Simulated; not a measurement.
# Li2NSiS4, PBE: a self-consistent calculation at fixed positions

Program: an electronic-structure code (development build), plane waves with its own PAW datasets. The cell is a known structure type with other elements put in, then strained and with its atoms displaced. It was generated, and needn't be a real material.

## Input

Lengths are in Å, energies in eV and positions fractional. Keys for the starting density, mixing and convergence are left out.

```yaml
crystal:
  lattice:
    - [-2.957599, 3.034305, 3.725637]
    - [2.987548, -2.942378, 3.673849]
    - [3.009964, 2.994742, -3.648824]
  atoms:
    - { symbol: Li, position: [0.786151, 0.267641, 0.498149] }
    - { symbol: Li, position: [0.254351, 0.775367, 0.521686] }
    - { symbol: "N", position: [0.477965, 0.480632, 0.965525] }
    - { symbol: Si, position: [0.999102, 0.981973, 0.97852] }
    - { symbol: S, position: [0.331668, 0.352537, 0.385178] }
    - { symbol: S, position: [0.635542, 0.999241, 0.987094] }
    - { symbol: S, position: [0.972113, 0.968858, 0.636414] }
    - { symbol: S, position: [0.037529, 0.657164, 0.994382] }
kpoints:
  mp_grid: { grid: [4, 4, 4], shift: [0.5, 0.5, 0.0] }
magnetization:
  spin_polarized: false
scf:
  occupations: { method: fermi_dirac }
  lower_state_search: "off"
hamiltonian:
  pseudopotentials: { kind: paw }
  xc: pbe
basis:
  ecutwfc: 420
```

## Result

- Free energy: -5034.3874 eV per cell, -629.2984 eV per atom (its zero depends on the PAW datasets)
- Energy extrapolated to zero smearing: -5034.3196 eV per cell
- Valence electrons: 39
- k-points at the start of the run: 32
- Spin: not polarised

Electrons near each atom are the smooth valence density's integral over a sphere (radii in Å: Li 1.40, N 1.02, Si 1.40, S 1.32). The spheres may overlap, only waves up to 11 Å⁻¹ are summed, and the values aren't ionic charges.

| Atom | Electrons |
|---|---|
| Li 1 | 3.12 |
| Li 2 | 3.35 |
| N 3 | 4.06 |
| Si 4 | 5.26 |
| S 5 | 5.32 |
| S 6 | 5.38 |
| S 7 | 5.67 |
| S 8 | 5.56 |

Long-wave Fourier components of the smooth valence density, as its integral over the cell times exp(-iG·r), in electrons:

| h k l | d, Å | Re | Im |
|---|---|---|---|
| 1 0 0 | 4.731 | 2.15 | -1.38 |
| 0 1 0 | 4.676 | 1.83 | 0.80 |
| 1 0 -1 | 4.641 | 0.72 | 0.07 |
| 0 1 -1 | 4.616 | 2.42 | 0.76 |
| 0 0 1 | 4.288 | 3.94 | 2.32 |
| 1 -1 0 | 4.215 | 4.02 | 0.51 |
| 1 1 -1 | 3.699 | -4.08 | 0.44 |
| 1 -1 1 | 3.014 | 0.79 | 0.58 |
| 1 -1 -1 | 2.998 | 0.34 | -0.84 |
| 1 1 0 | 2.834 | 6.34 | 7.04 |
| 2 0 -1 | 2.797 | 7.66 | -8.44 |
| 1 1 -2 | 2.769 | 6.28 | 6.18 |
| 0 2 -1 | 2.764 | 6.98 | -6.99 |
| 1 0 1 | 2.568 | -3.32 | 3.33 |

This state isn't known to be the ground state.
